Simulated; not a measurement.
# RhRb2F6Mo, a composed functional: a self-consistent calculation at fixed positions

Program: an electronic-structure code (development build), plane waves with its own PAW datasets. The cell is a known structure type with other elements put in, at an estimated volume. It was generated, and needn't be a real material.

## Input

Lengths are in Å, energies in eV and positions fractional. Keys for the starting density, mixing and convergence are left out.

```yaml
crystal:
  lattice:
    - [0.0, 4.561219, 4.561219]
    - [4.561219, 0.0, 4.561219]
    - [4.561219, 4.561219, 0.0]
  atoms:
    - { symbol: Rh, position: [0.5, 0.5, 0.5] }
    - { symbol: Rb, position: [0.25, 0.25, 0.25] }
    - { symbol: Rb, position: [0.75, 0.75, 0.75] }
    - { symbol: F, position: [0.782, 0.218, 0.218] }
    - { symbol: F, position: [0.218, 0.782, 0.218] }
    - { symbol: F, position: [0.218, 0.782, 0.782] }
    - { symbol: F, position: [0.782, 0.218, 0.782] }
    - { symbol: F, position: [0.218, 0.218, 0.782] }
    - { symbol: F, position: [0.782, 0.782, 0.218] }
    - { symbol: Mo, position: [0.0, 0.0, 0.0] }
kpoints:
  mp_grid: { grid: [4, 4, 4], shift: [0.0, 0.0, 0.0] }
magnetization:
  spin_polarized: false
scf:
  occupations: { method: gaussian, width: 0.0987 }
  lower_state_search: "off"
hamiltonian:
  pseudopotentials: { kind: paw }
  xc: { exchange: rpbe, correlation: lda }
basis:
  ecutwfc: 420
```

## Result

- Free energy: -23025.3756 eV per cell, -2302.5376 eV per atom (its zero depends on the PAW datasets)
- Energy extrapolated to zero smearing: -23025.2780 eV per cell
- Valence electrons: 91
- k-points at the start of the run: 8
- Spin: not polarised

Electrons near each atom are the smooth valence density's integral over a sphere (radii in Å: Rh 1.40, Rb 1.40, F 0.96, Mo 1.40). The spheres may overlap, only waves up to 11 Å⁻¹ are summed, and the values aren't ionic charges.

| Atom | Electrons |
|---|---|
| Rh 1 | 15.81 |
| Rb 2 | 7.45 |
| Rb 3 | 7.45 |
| F 4 | 6.74 |
| F 5 | 6.74 |
| F 6 | 6.74 |
| F 7 | 6.74 |
| F 8 | 6.74 |
| F 9 | 6.74 |
| Mo 10 | 13.08 |

Long-wave Fourier components of the smooth valence density, as its integral over the cell times exp(-iG·r), in electrons:

| h k l | d, Å | Re | Im |
|---|---|---|---|
| 0 0 1 | 5.267 | 4.37 | 0.00 |
| 0 1 0 | 5.267 | 4.37 | 0.00 |
| 1 0 0 | 5.267 | 4.37 | 0.00 |
| 1 1 1 | 5.267 | 4.37 | 0.00 |
| 0 1 1 | 4.561 | 25.7 | 0.00 |
| 1 0 1 | 4.561 | 25.7 | 0.00 |
| 1 1 0 | 4.561 | 25.7 | 0.00 |
| 0 1 -1 | 3.225 | 19.1 | 0.00 |
| 1 0 -1 | 3.225 | 19.1 | 0.00 |
| 1 1 2 | 3.225 | 19.1 | 0.00 |
| 1 2 1 | 3.225 | 19.1 | 0.00 |
| 1 -1 0 | 3.225 | 19.1 | 0.00 |
| 2 1 1 | 3.225 | 19.1 | 0.00 |
| 0 1 2 | 2.751 | -4.86 | 0.00 |

This state isn't known to be the ground state.
